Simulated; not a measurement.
# Mn2Ag4O4, r2SCAN +U: a self-consistent calculation at fixed positions

Program: an electronic-structure code (development build), plane waves with its own PAW datasets. The cell is a known structure type with other elements put in, at an estimated volume. It was generated, and needn't be a real material.

## Input

Lengths are in Å, energies in eV and positions fractional. Keys for the starting density, mixing and convergence are left out.

```yaml
crystal:
  lattice:
    - [2.93230081, 0.0, 0.0]
    - [-1.46614991, 2.53944869, 0.0]
    - [-2.93229982, 1.69296513, 16.09200551]
  atoms:
    - { symbol: Mn, position: [0.0, 0.0, 0.0], spin: 4.5 }
    - { symbol: Mn, position: [0.0, 0.0, 0.5], spin: 4.5 }
    - { symbol: Ag, position: [0.21395, 0.78605, 0.320925] }
    - { symbol: Ag, position: [0.21395, 0.78605, 0.820925] }
    - { symbol: Ag, position: [0.78605, 0.21395, 0.179075] }
    - { symbol: Ag, position: [0.78605, 0.21395, 0.679075] }
    - { symbol: O, position: [0.37589, 0.62411, 0.063835] }
    - { symbol: O, position: [0.37589, 0.62411, 0.563835] }
    - { symbol: O, position: [0.62411, 0.37589, 0.436165] }
    - { symbol: O, position: [0.62411, 0.37589, 0.936165] }
kpoints:
  mp_grid: { grid: [7, 7, 2], shift: [0.0, 0.0, 0.0] }
magnetization:
  spin_polarized: true
scf:
  occupations: { method: fermi_dirac }
  lower_state_search: full
hamiltonian:
  pseudopotentials: { kind: paw }
  xc: r2scan
  hubbard:
    projectors: all-electron-ortho-atomic
    sites: [{ species: Mn, l: d, u: 7.2, j: 0.91 }]
basis:
  ecutwfc: 500
```

## Result

- Free energy: -40493.0847 eV per cell, -4049.3085 eV per atom (its zero depends on the PAW datasets)
- Energy extrapolated to zero smearing: -40493.0320 eV per cell
- Valence electrons: 130
- k-points at the start of the run: 50 (the crystal's symmetry wasn't imposed)
- Spin: collinear
- Total spin moment of the cell: about 0.0 μB

Electrons near each atom are the smooth valence density's integral over a sphere (radii in Å: Mn 1.40, Ag 1.40, O 0.95). The spheres may overlap, only waves up to 11 Å⁻¹ are summed, and the values aren't ionic charges. The spin moments are the program's own, from other spheres that don't overlap.

| Atom | Electrons | Spin moment, μB |
|---|---|---|
| Mn 1 | 15.21 | -3.73 |
| Mn 2 | 15.21 | 3.73 |
| Ag 3 | 18.05 | -0.01 |
| Ag 4 | 18.05 | 0.01 |
| Ag 5 | 18.05 | 0.01 |
| Ag 6 | 18.05 | -0.01 |
| O 7 | 5.77 | 0.16 |
| O 8 | 5.77 | -0.16 |
| O 9 | 5.77 | -0.16 |
| O 10 | 5.77 | 0.16 |

Long-wave Fourier components of the smooth valence density, as its integral over the cell times exp(-iG·r), in electrons:

| h k l | d, Å | Re | Im |
|---|---|---|---|
| 0 0 2 | 8.046 | -0.68 | 0.00 |
| 0 0 4 | 4.023 | 10.7 | 0.00 |
| 0 0 6 | 2.682 | 48.0 | 0.00 |
| 0 1 0 | 2.526 | 17.0 | 0.00 |
| 1 0 0 | 2.526 | 17.0 | 0.00 |
| 1 -1 -2 | 2.526 | 17.0 | 0.00 |
| 0 1 2 | 2.485 | -20.5 | 0.00 |
| 1 0 -2 | 2.485 | -20.5 | 0.00 |
| 1 -1 0 | 2.485 | -20.5 | 0.00 |
| 0 1 -2 | 2.341 | 27.7 | 0.00 |
| 1 0 2 | 2.341 | 27.7 | 0.00 |
| 1 -1 -4 | 2.341 | 27.6 | 0.00 |
| 0 1 4 | 2.248 | 62.3 | 0.00 |
| 1 0 -4 | 2.248 | 62.3 | 0.00 |

This state isn't known to be the ground state.
